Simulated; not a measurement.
# TmGe2Ru2, PBE: a self-consistent calculation at fixed positions

Program: an electronic-structure code (development build), plane waves with its own PAW datasets. The cell is a known structure type with other elements put in, then strained and with its atoms displaced. It was generated, and needn't be a real material.

## Input

Lengths are in Å, energies in eV and positions fractional. Keys for the starting density, mixing and convergence are left out.

```yaml
crystal:
  lattice:
    - [0.064123, 4.146245, 0.068894]
    - [4.356674, 0.064123, -0.150002]
    - [2.385373, 2.024821, -5.055507]
  atoms:
    - { symbol: Tm, position: [0.007208, 0.009061, 0.991387] }
    - { symbol: Ge, position: [0.378239, 0.395376, 0.254416] }
    - { symbol: Ge, position: [0.605003, 0.620638, 0.757592] }
    - { symbol: Ru, position: [0.729357, 0.272767, 0.493377] }
    - { symbol: Ru, position: [0.260513, 0.754749, 0.494993] }
kpoints:
  mp_grid: { grid: [5, 5, 4], shift: [0.5, 0.0, 0.5] }
magnetization:
  spin_polarized: false
scf:
  occupations: { method: fermi_dirac }
  lower_state_search: "off"
hamiltonian:
  pseudopotentials: { kind: paw }
  xc: pbe
basis:
  ecutwfc: 420
```

## Result

- Free energy: -33261.0236 eV per cell, -6652.2047 eV per atom (its zero depends on the PAW datasets)
- Energy extrapolated to zero smearing: -33260.7873 eV per cell
- Valence electrons: 83
- k-points at the start of the run: 50
- Spin: not polarised

Electrons near each atom are the smooth valence density's integral over a sphere (radii in Å: Tm 1.40, Ge 1.40, Ru 1.40). The spheres may overlap, only waves up to 11 Å⁻¹ are summed, and the values aren't ionic charges.

| Atom | Electrons |
|---|---|
| Tm 1 | 20.83 |
| Ge 2 | 13.54 |
| Ge 3 | 13.40 |
| Ru 4 | 15.34 |
| Ru 5 | 15.30 |

Long-wave Fourier components of the smooth valence density, as its integral over the cell times exp(-iG·r), in electrons:

| h k l | d, Å | Re | Im |
|---|---|---|---|
| 0 0 1 | 5.004 | -6.75 | 0.08 |
| 0 1 1 | 4.093 | 4.81 | 1.19 |
| 0 1 0 | 3.889 | -0.16 | -0.06 |
| 1 0 0 | 3.875 | -1.04 | -1.76 |
| 1 0 1 | 3.783 | 5.74 | 0.10 |
| 1 1 1 | 3.048 | 15.6 | -1.10 |
| 1 -1 0 | 2.953 | 16.0 | -0.08 |
| 0 1 2 | 2.741 | 27.7 | -0.94 |
| 1 0 -1 | 2.643 | 27.6 | -0.42 |
| 1 1 2 | 2.631 | 29.1 | 0.57 |
| 1 -1 -1 | 2.627 | 31.2 | 0.77 |
| 1 1 0 | 2.576 | 33.3 | -2.34 |
| 0 1 -1 | 2.561 | 26.4 | -1.85 |
| 1 0 2 | 2.556 | 25.4 | 0.41 |

This state isn't known to be the ground state.
